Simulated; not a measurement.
# Sb2BaGa2, PBE: a self-consistent calculation at fixed positions

Program: an electronic-structure code (development build), plane waves with its own PAW datasets. The cell is a known structure type with other elements put in, at an estimated volume. It was generated, and needn't be a real material.

## Input

Lengths are in Å, energies in eV and positions fractional. Keys for the starting density, mixing and convergence are left out.

```yaml
crystal:
  lattice:
    - [0.0, 4.578303, 0.0]
    - [4.578303, 0.0, 0.0]
    - [2.289151, 2.289151, -7.358705]
  atoms:
    - { symbol: Sb, position: [0.36237, 0.36237, 0.27526] }
    - { symbol: Sb, position: [0.63763, 0.63763, 0.72474] }
    - { symbol: Ba, position: [0.0, 0.0, 0.0] }
    - { symbol: Ga, position: [0.75, 0.25, 0.5] }
    - { symbol: Ga, position: [0.25, 0.75, 0.5] }
kpoints:
  mp_grid: { grid: [4, 4, 3], shift: [0.0, 0.0, 0.5] }
magnetization:
  spin_polarized: false
scf:
  occupations: { method: methfessel_paxton, width: 0.0334 }
  lower_state_search: "off"
hamiltonian:
  pseudopotentials: { kind: paw }
  xc: pbe
basis:
  ecutwfc: 420
```

## Result

- Free energy: -26486.3379 eV per cell, -5297.2676 eV per atom (its zero depends on the PAW datasets)
- Energy extrapolated to zero smearing: -26486.3379 eV per cell
- Valence electrons: 66
- k-points at the start of the run: 17
- Spin: not polarised

Electrons near each atom are the smooth valence density's integral over a sphere (radii in Å: Sb 1.40, Ba 1.40, Ga 1.40). The spheres may overlap, only waves up to 11 Å⁻¹ are summed, and the values aren't ionic charges.

| Atom | Electrons |
|---|---|
| Sb 1 | 13.14 |
| Sb 2 | 13.14 |
| Ba 3 | 7.30 |
| Ga 4 | 11.90 |
| Ga 5 | 11.90 |

Long-wave Fourier components of the smooth valence density, as its integral over the cell times exp(-iG·r), in electrons:

| h k l | d, Å | Re | Im |
|---|---|---|---|
| 0 0 1 | 7.359 | -20.4 | 0.00 |
| 0 1 0 | 4.372 | -9.25 | 0.00 |
| 1 0 0 | 4.372 | -9.25 | 0.00 |
| 0 1 1 | 4.372 | -9.25 | 0.00 |
| 1 0 1 | 4.372 | -9.25 | 0.00 |
| 0 0 2 | 3.679 | 4.96 | 0.00 |
| 0 1 -1 | 3.347 | 20.6 | 0.00 |
| 1 0 -1 | 3.347 | 20.6 | 0.00 |
| 0 1 2 | 3.347 | 20.6 | 0.00 |
| 1 0 2 | 3.347 | 20.6 | 0.00 |
| 1 1 1 | 3.237 | 3.82 | 0.00 |
| 1 -1 0 | 3.237 | 3.80 | 0.00 |
| 1 1 0 | 2.963 | 18.6 | 0.00 |
| 1 -1 1 | 2.963 | 18.6 | 0.00 |

This state isn't known to be the ground state.
